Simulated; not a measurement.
# Ru4Ce4GaSi3, PBE: a self-consistent calculation at fixed positions

Program: an electronic-structure code (development build), plane waves with its own PAW datasets. The cell is a crystal's, with a point defect. It was generated, and needn't be a real material.

## Input

Lengths are in Å, energies in eV and positions fractional. Keys for the starting density, mixing and convergence are left out.

```yaml
crystal:
  lattice:
    - [8.490819, -0.200945, 0.038098]
    - [-0.100472, 4.328601, -0.047844]
    - [0.03129, -0.078589, 6.97088]
  atoms:
    - { symbol: Ru, position: [0.334087, 0.214702, 0.964796] }
    - { symbol: Ru, position: [0.891724, 0.22601, 0.954762] }
    - { symbol: Ru, position: [0.135068, 0.753719, 0.966941] }
    - { symbol: Ru, position: [0.624188, 0.74349, 0.014573] }
    - { symbol: Ce, position: [0.121187, 0.285037, 0.65887] }
    - { symbol: Ce, position: [0.636114, 0.291311, 0.6739] }
    - { symbol: Ce, position: [0.356077, 0.762539, 0.355501] }
    - { symbol: Ce, position: [0.850039, 0.772838, 0.318241] }
    - { symbol: Ga, position: [0.148398, 0.273213, 0.18898] }
    - { symbol: Si, position: [0.660311, 0.158925, 0.195564] }
    - { symbol: Si, position: [0.437093, 0.67471, 0.794883] }
    - { symbol: Si, position: [0.881023, 0.788747, 0.843711] }
kpoints:
  mp_grid: { grid: [2, 4, 3], shift: [0.5, 0.0, 0.5] }
magnetization:
  spin_polarized: false
scf:
  occupations: { method: fermi_dirac }
  lower_state_search: "off"
hamiltonian:
  pseudopotentials: { kind: paw }
  xc: pbe
basis:
  ecutwfc: 420
```

## Result

- Free energy: -55509.9724 eV per cell, -4625.8310 eV per atom (its zero depends on the PAW datasets)
- Energy extrapolated to zero smearing: -55509.5393 eV per cell
- Valence electrons: 137
- k-points at the start of the run: 12
- Spin: not polarised

Electrons near each atom are the smooth valence density's integral over a sphere (radii in Å: Ru 1.40, Ce 1.40, Ga 1.40, Si 1.40). The spheres may overlap, only waves up to 11 Å⁻¹ are summed, and the values aren't ionic charges.

| Atom | Electrons |
|---|---|
| Ru 1 | 15.27 |
| Ru 2 | 15.51 |
| Ru 3 | 15.25 |
| Ru 4 | 15.49 |
| Ce 5 | 9.44 |
| Ce 6 | 9.44 |
| Ce 7 | 9.31 |
| Ce 8 | 9.43 |
| Ga 9 | 12.49 |
| Si 10 | 3.73 |
| Si 11 | 3.81 |
| Si 12 | 4.32 |

Long-wave Fourier components of the smooth valence density, as its integral over the cell times exp(-iG·r), in electrons:

| h k l | d, Å | Re | Im |
|---|---|---|---|
| 1 0 0 | 8.484 | 8.58 | -9.24 |
| 0 0 1 | 6.969 | 45.0 | 0.83 |
| 1 0 1 | 5.407 | 2.08 | -5.83 |
| 1 0 -1 | 5.364 | 8.99 | -2.40 |
| 0 1 0 | 4.324 | 1.68 | -7.66 |
| 2 0 0 | 4.242 | -11.8 | -10.8 |
| 1 -1 0 | 3.928 | 10.0 | 11.4 |
| 1 1 0 | 3.782 | -8.62 | -8.66 |
| 0 1 -1 | 3.711 | -7.04 | 0.38 |
| 0 1 1 | 3.639 | 15.7 | -4.91 |
| 2 0 1 | 3.637 | -0.13 | 1.45 |
| 2 0 -1 | 3.610 | -6.74 | -11.0 |
| 0 0 2 | 3.485 | 18.3 | 7.53 |
| 1 -1 1 | 3.457 | 13.2 | -3.89 |

This state isn't known to be the ground state.
